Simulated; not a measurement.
# Zn4, a composed functional: a self-consistent calculation at fixed positions

Program: an electronic-structure code (development build), plane waves with its own PAW datasets. The cell is a slab in vacuum. It was generated, and needn't be a real material.

## Input

Lengths are in Å, energies in eV and positions fractional. Keys for the starting density, mixing and convergence are left out.

```yaml
crystal:
  lattice:
    - [3.478809, 0.0, 0.0]
    - [0.084948, 3.995734, 0.0]
    - [0.0, 0.0, 21.20346761]
  atoms:
    - { symbol: Zn, position: [0.58038, 0.268067, 0.40087783] }
    - { symbol: Zn, position: [0.001402, 0.313613, 0.55619748] }
    - { symbol: Zn, position: [0.036246, 0.772483, 0.44494344] }
    - { symbol: Zn, position: [0.466449, 0.791265, 0.59912217] }
kpoints:
  mp_grid: { grid: [5, 5, 1], shift: [0.0, 0.0, 0.0] }
magnetization:
  spin_polarized: false
scf:
  occupations: { method: fermi_dirac }
  lower_state_search: "off"
hamiltonian:
  pseudopotentials: { kind: paw }
  xc: { exchange: pbe, correlation: pbe }
efield:
  axis: 3
  dipole_correction: true
  amplitude: 0.112
basis:
  ecutwfc: 420
```

## Result

- Free energy: -13274.2051 eV per cell, -3318.5513 eV per atom (its zero depends on the PAW datasets)
- Energy extrapolated to zero smearing: -13274.1837 eV per cell
- Valence electrons: 48
- k-points at the start of the run: 13
- Spin: not polarised

Electrons near each atom are the smooth valence density's integral over a sphere (radii in Å: Zn 1.40). The spheres may overlap, only waves up to 11 Å⁻¹ are summed, and the values aren't ionic charges.

| Atom | Electrons |
|---|---|
| Zn 1 | 10.91 |
| Zn 2 | 10.94 |
| Zn 3 | 10.94 |
| Zn 4 | 10.92 |

Long-wave Fourier components of the smooth valence density, as its integral over the cell times exp(-iG·r), in electrons:

| h k l | d, Å | Re | Im |
|---|---|---|---|
| 0 0 1 | 21.203 | -41.7 | 0.07 |
| 0 0 2 | 10.602 | 25.1 | -0.11 |
| 0 0 3 | 7.068 | -4.60 | 0.12 |
| 0 0 4 | 5.301 | -13.1 | -0.06 |
| 0 0 5 | 4.241 | 23.1 | -0.05 |
| 0 1 0 | 3.996 | -1.02 | 0.40 |
| 0 1 1 | 3.927 | -3.49 | -0.13 |
| 0 1 -1 | 3.927 | 5.73 | -0.74 |
| 0 1 2 | 3.739 | 4.50 | 0.44 |
| 0 1 -2 | 3.739 | -7.15 | 0.56 |
| 0 0 6 | 3.534 | -24.4 | 0.19 |
| 0 1 3 | 3.478 | -0.54 | -1.52 |
| 0 1 -3 | 3.478 | 3.44 | 0.43 |
| 1 0 0 | 3.478 | 1.14 | 0.36 |

This state isn't known to be the ground state.
